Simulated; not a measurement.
# Tb2In2Ag4, PBE: a self-consistent calculation at fixed positions

Program: an electronic-structure code (development build), plane waves with its own PAW datasets. The cell matches entry 1509653 of the Crystallography Open Database, at 1.035 times its volume per atom.

## Input

Lengths are in Å, energies in eV and positions fractional. Keys for the starting density, mixing and convergence are left out.

```yaml
crystal:
  lattice:
    - [3.48729641, 3.48729641, 6.97459283]
    - [-3.48729641, 3.48729641, 0.0]
    - [3.48729641, 3.48729641, 0.0]
  atoms:
    - { symbol: Tb, position: [0.0, 0.5, 0.5], spin: 6.0 }
    - { symbol: Tb, position: [0.5, 0.0, 0.5], spin: 6.0 }
    - { symbol: In, position: [0.0, 0.0, 0.0], spin: 0.0 }
    - { symbol: In, position: [0.5, 0.5, 0.0], spin: 0.0 }
    - { symbol: Ag, position: [0.25, 0.0, 0.25], spin: 0.0 }
    - { symbol: Ag, position: [0.75, 0.5, 0.25], spin: 0.0 }
    - { symbol: Ag, position: [0.25, 0.5, 0.75], spin: 0.0 }
    - { symbol: Ag, position: [0.75, 0.0, 0.75], spin: 0.0 }
kpoints:
  mp_grid: { grid: [3, 4, 5], shift: [0.0, 0.5, 0.5] }
magnetization:
  spin_polarized: true
scf:
  occupations: { method: fermi_dirac }
hamiltonian:
  pseudopotentials: { kind: paw }
  xc: pbe
basis:
  ecutwfc: 420
```

## Result

- Free energy: -61448.3182 eV per cell, -7681.0398 eV per atom (its zero depends on the PAW datasets)
- Energy extrapolated to zero smearing: -61448.1142 eV per cell
- Valence electrons: 140
- k-points at the start of the run: 16
- Spin: collinear
- Total spin moment of the cell: about 11.7 μB

Electrons near each atom are the smooth valence density's integral over a sphere (radii in Å: Tb 1.40, In 1.40, Ag 1.40). The spheres may overlap, only waves up to 11 Å⁻¹ are summed, and the values aren't ionic charges. The spin moments are the program's own, from other spheres that don't overlap.

| Atom | Electrons | Spin moment, μB |
|---|---|---|
| Tb 1 | 16.78 | 5.82 |
| Tb 2 | 16.78 | 5.82 |
| In 3 | 11.48 | -0.01 |
| In 4 | 11.48 | -0.01 |
| Ag 5 | 18.12 | 0.00 |
| Ag 6 | 18.12 | 0.00 |
| Ag 7 | 18.12 | 0.00 |
| Ag 8 | 18.12 | 0.00 |

Long-wave Fourier components of the smooth valence density, as its integral over the cell times exp(-iG·r), in electrons:

| h k l | d, Å | Re | Im |
|---|---|---|---|
| 0 0 1 | 4.027 | -9.07 | 0.00 |
| 1 1 0 | 4.027 | -9.07 | 0.00 |
| 1 -1 0 | 4.027 | -9.07 | 0.00 |
| 2 0 1 | 4.027 | -9.06 | 0.00 |
| 2 0 0 | 3.487 | -13.1 | 0.00 |
| 1 1 1 | 3.487 | -13.0 | 0.00 |
| 1 -1 1 | 3.487 | -13.0 | 0.00 |
| 1 1 -1 | 2.466 | 74.3 | 0.00 |
| 1 -1 -1 | 2.466 | 74.3 | 0.00 |
| 3 1 1 | 2.466 | 74.3 | 0.00 |
| 3 -1 1 | 2.466 | 74.3 | 0.00 |
| 0 2 0 | 2.466 | 74.3 | 0.00 |
| 2 0 2 | 2.466 | 74.3 | 0.00 |
| 3 1 0 | 2.103 | -6.21 | 0.00 |

This state isn't known to be the ground state. An open f shell has many self-consistent states, and a run often ends in a higher one.
